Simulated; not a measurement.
# K2PbAlF6, r2SCAN: a self-consistent calculation at fixed positions

Program: an electronic-structure code (development build), plane waves with its own PAW datasets. The cell is a known structure type with other elements put in, at an estimated volume. It was generated, and needn't be a real material.

## Input

Lengths are in Å, energies in eV and positions fractional. Keys for the starting density, mixing and convergence are left out.

```yaml
crystal:
  lattice:
    - [0.0, 4.193525, 4.193525]
    - [4.193525, 0.0, 4.193525]
    - [4.193525, 4.193525, 0.0]
  atoms:
    - { symbol: K, position: [0.25, 0.25, 0.25] }
    - { symbol: K, position: [0.75, 0.75, 0.75] }
    - { symbol: Pb, position: [0.5, 0.5, 0.5] }
    - { symbol: Al, position: [0.0, 0.0, 0.0] }
    - { symbol: F, position: [0.7775, 0.2225, 0.2225] }
    - { symbol: F, position: [0.2225, 0.7775, 0.2225] }
    - { symbol: F, position: [0.2225, 0.7775, 0.7775] }
    - { symbol: F, position: [0.7775, 0.2225, 0.7775] }
    - { symbol: F, position: [0.2225, 0.2225, 0.7775] }
    - { symbol: F, position: [0.7775, 0.7775, 0.2225] }
kpoints:
  mp_grid: { grid: [4, 4, 4], shift: [0.0, 0.0, 0.0] }
magnetization:
  spin_polarized: false
scf:
  occupations: { method: cold, width: 0.1447 }
  lower_state_search: "off"
hamiltonian:
  pseudopotentials: { kind: paw }
  xc: r2scan
basis:
  ecutwfc: 500
```

## Result

- Free energy: -20415.1990 eV per cell, -2041.5199 eV per atom (its zero depends on the PAW datasets)
- Energy extrapolated to zero smearing: -20415.1940 eV per cell
- Valence electrons: 77
- k-points at the start of the run: 8
- Spin: not polarised

Electrons near each atom are the smooth valence density's integral over a sphere (radii in Å: K 1.40, Pb 1.40, Al 1.40, F 0.96). The spheres may overlap, only waves up to 11 Å⁻¹ are summed, and the values aren't ionic charges.

| Atom | Electrons |
|---|---|
| K 1 | 7.84 |
| K 2 | 7.84 |
| Pb 3 | 12.05 |
| Al 4 | 3.86 |
| F 5 | 6.78 |
| F 6 | 6.78 |
| F 7 | 6.78 |
| F 8 | 6.78 |
| F 9 | 6.78 |
| F 10 | 6.78 |

Long-wave Fourier components of the smooth valence density, as its integral over the cell times exp(-iG·r), in electrons:

| h k l | d, Å | Re | Im |
|---|---|---|---|
| 0 0 1 | 4.842 | -2.55 | 0.00 |
| 0 1 0 | 4.842 | -2.55 | 0.00 |
| 1 0 0 | 4.842 | -2.55 | 0.00 |
| 1 1 1 | 4.842 | -2.55 | 0.00 |
| 0 1 1 | 4.194 | 11.3 | 0.00 |
| 1 0 1 | 4.194 | 11.3 | 0.00 |
| 1 1 0 | 4.194 | 11.3 | 0.00 |
| 0 1 -1 | 2.965 | 8.06 | 0.00 |
| 1 0 -1 | 2.965 | 8.06 | 0.00 |
| 1 1 2 | 2.965 | 8.06 | 0.00 |
| 1 2 1 | 2.965 | 8.06 | 0.00 |
| 1 -1 0 | 2.965 | 8.06 | 0.00 |
| 2 1 1 | 2.965 | 8.06 | 0.00 |
| 0 1 2 | 2.529 | -7.59 | 0.00 |

This state isn't known to be the ground state.
